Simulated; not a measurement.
# Bi2Cl4Cu2S2, a composed functional: a self-consistent calculation at fixed positions

Program: an electronic-structure code (development build), plane waves with its own PAW datasets. The cell is strained, with displaced atoms. It was generated, and needn't be a real material.

## Input

Lengths are in Å, energies in eV and positions fractional. Keys for the starting density, mixing and convergence are left out.

```yaml
crystal:
  lattice:
    - [4.127974, -0.077456, -0.057361]
    - [2.188748, -6.459599, 0.09008]
    - [0.124245, 0.159703, -8.425635]
  atoms:
    - { symbol: Bi, position: [0.277317, 0.418044, 0.750762] }
    - { symbol: Bi, position: [0.668402, 0.57814, 0.244595] }
    - { symbol: Cl, position: [0.332297, 0.277445, 0.431909] }
    - { symbol: Cl, position: [0.634755, 0.666164, 0.908584] }
    - { symbol: Cl, position: [0.650989, 0.696317, 0.561651] }
    - { symbol: Cl, position: [0.30847, 0.325773, 0.088736] }
    - { symbol: Cu, position: [0.998628, 0.996607, 0.514666] }
    - { symbol: Cu, position: [0.03731, 0.996131, 0.003915] }
    - { symbol: S, position: [0.980978, 0.103497, 0.722778] }
    - { symbol: S, position: [0.05022, 0.873537, 0.254537] }
kpoints:
  mp_grid: { grid: [5, 3, 2], shift: [0.5, 0.0, 0.0] }
magnetization:
  spin_polarized: false
scf:
  occupations: { method: fermi_dirac }
  lower_state_search: "off"
hamiltonian:
  pseudopotentials: { kind: paw }
  xc: { exchange: { rpw86: 0.35, pbe: 0.65 }, correlation: pbesol }
basis:
  ecutwfc: 420
```

## Result

- Free energy: -44342.3745 eV per cell, -4434.2374 eV per atom (its zero depends on the PAW datasets)
- Energy extrapolated to zero smearing: -44342.3736 eV per cell
- Valence electrons: 108
- k-points at the start of the run: 16
- Spin: not polarised

Electrons near each atom are the smooth valence density's integral over a sphere (radii in Å: Bi 1.40, Cl 1.28, Cu 1.40, S 1.32). The spheres may overlap, only waves up to 11 Å⁻¹ are summed, and the values aren't ionic charges.

| Atom | Electrons |
|---|---|
| Bi 1 | 12.51 |
| Bi 2 | 12.56 |
| Cl 3 | 6.19 |
| Cl 4 | 6.21 |
| Cl 5 | 6.20 |
| Cl 6 | 6.21 |
| Cu 7 | 18.96 |
| Cu 8 | 18.25 |
| S 9 | 5.73 |
| S 10 | 5.35 |

Long-wave Fourier components of the smooth valence density, as its integral over the cell times exp(-iG·r), in electrons:

| h k l | d, Å | Re | Im |
|---|---|---|---|
| 0 0 1 | 8.418 | -1.47 | 1.03 |
| 0 1 0 | 6.414 | 12.2 | 0.65 |
| 0 1 -1 | 5.199 | -10.6 | -0.64 |
| 0 1 1 | 5.010 | 4.56 | 1.80 |
| 0 0 2 | 4.209 | 15.2 | -5.21 |
| 1 1 0 | 3.972 | 24.3 | -5.44 |
| 1 0 0 | 3.882 | 22.5 | -6.51 |
| 1 1 1 | 3.615 | -7.32 | -4.75 |
| 0 1 -2 | 3.583 | 39.9 | 4.12 |
| 1 0 1 | 3.580 | 8.03 | -0.81 |
| 1 1 -1 | 3.569 | 9.13 | -2.56 |
| 1 0 -1 | 3.474 | -9.06 | -7.27 |
| 0 1 2 | 3.459 | 37.1 | -3.29 |
| 0 2 0 | 3.207 | 28.8 | 0.37 |

This state isn't known to be the ground state.
